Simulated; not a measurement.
# BiGd3, HSE06: a self-consistent calculation at fixed positions

Program: an electronic-structure code (development build), plane waves with its own PAW datasets. The cell is a known structure type with other elements put in, at an estimated volume. It was generated, and needn't be a real material.

## Input

Lengths are in Å, energies in eV and positions fractional. Keys for the starting density, mixing and convergence are left out.

```yaml
crystal:
  lattice:
    - [5.10277536, 0.0, 0.0]
    - [0.0, 5.10277536, 0.0]
    - [0.0, 0.0, 5.10277536]
  atoms:
    - { symbol: Bi, position: [0.0, 0.0, 0.0] }
    - { symbol: Gd, position: [0.0, 0.5, 0.5], spin: 7.0 }
    - { symbol: Gd, position: [0.5, 0.0, 0.5], spin: 7.0 }
    - { symbol: Gd, position: [0.5, 0.5, 0.0], spin: 7.0 }
kpoints:
  mp_grid: { grid: [2, 2, 2], shift: [0, 0, 0] }
magnetization:
  spin_polarized: true
scf:
  occupations: { method: fermi_dirac }
hamiltonian:
  pseudopotentials: { kind: paw }
  xc: hse06
basis:
  ecutwfc: 420
```

## Result

The hybrid ran on the mesh above. Its free energy and density were then corrected to a 4×4×4 mesh, by adding the change that a PBE run showed between the two meshes.

- Free energy: -40406.9227 eV per cell, -10101.7307 eV per atom (its zero depends on the PAW datasets)
- Valence electrons: 69
- k-points at the start of the run: 4
- Spin: collinear
- Total spin moment of the cell: about 24.2 μB

Electrons near each atom are the smooth valence density's integral over a sphere (radii in Å: Bi 1.40, Gd 1.40). The spheres may overlap, only waves up to 11 Å⁻¹ are summed, and the values aren't ionic charges. The spin moments are the program's own, from other spheres that don't overlap.

| Atom | Electrons | Spin moment, μB |
|---|---|---|
| Bi 1 | 12.87 | -0.09 |
| Gd 2 | 15.64 | 7.65 |
| Gd 3 | 15.64 | 7.65 |
| Gd 4 | 15.64 | 7.65 |

Long-wave Fourier components of the smooth valence density, as its integral over the cell times exp(-iG·r), in electrons:

| h k l | d, Å | Re | Im |
|---|---|---|---|
| 0 0 1 | 5.103 | -2.67 | 0.00 |
| 0 1 0 | 5.103 | -2.67 | 0.00 |
| 1 0 0 | 5.103 | -2.67 | 0.00 |
| 0 1 1 | 3.608 | -2.30 | 0.00 |
| 0 1 -1 | 3.608 | -2.30 | 0.00 |
| 1 0 1 | 3.608 | -2.30 | 0.00 |
| 1 0 -1 | 3.608 | -2.30 | 0.00 |
| 1 1 0 | 3.608 | -2.30 | 0.00 |
| 1 -1 0 | 3.608 | -2.30 | 0.00 |
| 1 1 1 | 2.946 | 38.2 | 0.00 |
| 1 1 -1 | 2.946 | 38.2 | 0.00 |
| 1 -1 1 | 2.946 | 38.2 | 0.00 |
| 1 -1 -1 | 2.946 | 38.2 | 0.00 |
| 0 0 2 | 2.551 | 33.1 | 0.00 |

This state isn't known to be the ground state.
